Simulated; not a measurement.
# F6KSCs2, a composed functional: a self-consistent calculation at fixed positions

Program: an electronic-structure code (development build), plane waves with its own PAW datasets. The cell is a known structure type with other elements put in, then strained and with its atoms displaced. It was generated, and needn't be a real material.

## Input

Lengths are in Å, energies in eV and positions fractional. Keys for the starting density, mixing and convergence are left out.

```yaml
crystal:
  lattice:
    - [0.140159, 4.620875, 4.52482]
    - [4.647791, 0.046746, 4.618233]
    - [4.636317, 4.702814, 0.058219]
  atoms:
    - { symbol: F, position: [0.799113, 0.209342, 0.21401] }
    - { symbol: F, position: [0.230527, 0.742881, 0.241854] }
    - { symbol: F, position: [0.220805, 0.773283, 0.794378] }
    - { symbol: F, position: [0.814084, 0.213873, 0.767668] }
    - { symbol: F, position: [0.173494, 0.197383, 0.811363] }
    - { symbol: F, position: [0.776754, 0.793867, 0.23104] }
    - { symbol: K, position: [0.494267, 0.49681, 0.486588] }
    - { symbol: S, position: [0.001327, 0.986786, 0.997321] }
    - { symbol: Cs, position: [0.220997, 0.256271, 0.229826] }
    - { symbol: Cs, position: [0.754989, 0.75687, 0.742424] }
kpoints:
  mp_grid: { grid: [4, 4, 4], shift: [0.0, 0.0, 0.0] }
magnetization:
  spin_polarized: false
scf:
  occupations: { method: fermi_dirac }
  lower_state_search: "off"
hamiltonian:
  pseudopotentials: { kind: paw }
  xc:
    exchange: { pbe: { weight: 1.0, kappa: 1.202, mu: 0.1657 } }
    correlation: pbesol
basis:
  ecutwfc: 420
```

## Result

- Free energy: -18526.2544 eV per cell, -1852.6254 eV per atom (its zero depends on the PAW datasets)
- Energy extrapolated to zero smearing: -18526.1812 eV per cell
- Valence electrons: 75
- k-points at the start of the run: 36
- Spin: not polarised

Electrons near each atom are the smooth valence density's integral over a sphere (radii in Å: F 0.96, K 1.40, S 1.32, Cs 1.40). The spheres may overlap, only waves up to 11 Å⁻¹ are summed, and the values aren't ionic charges.

| Atom | Electrons |
|---|---|
| F 1 | 6.67 |
| F 2 | 6.67 |
| F 3 | 6.68 |
| F 4 | 6.68 |
| F 5 | 6.74 |
| F 6 | 6.69 |
| K 7 | 7.90 |
| S 8 | 5.67 |
| Cs 9 | 6.70 |
| Cs 10 | 6.70 |

Long-wave Fourier components of the smooth valence density, as its integral over the cell times exp(-iG·r), in electrons:

| h k l | d, Å | Re | Im |
|---|---|---|---|
| 1 1 1 | 5.387 | 6.22 | -0.83 |
| 0 1 0 | 5.316 | 4.84 | 0.73 |
| 0 0 1 | 5.295 | 5.22 | -1.25 |
| 1 0 0 | 5.171 | 9.06 | -0.18 |
| 1 0 1 | 4.637 | 13.3 | 0.26 |
| 0 1 1 | 4.569 | 13.7 | 0.26 |
| 1 1 0 | 4.540 | 15.2 | -1.69 |
| 1 1 2 | 3.301 | 5.00 | 3.28 |
| 1 2 1 | 3.276 | 6.94 | 2.19 |
| 0 1 -1 | 3.258 | 5.63 | -3.49 |
| 2 1 1 | 3.231 | 7.34 | 1.30 |
| 1 -1 0 | 3.210 | 5.32 | 6.21 |
| 1 0 -1 | 3.168 | 6.67 | -3.91 |
| 2 1 2 | 2.811 | -0.25 | 0.68 |

This state isn't known to be the ground state.
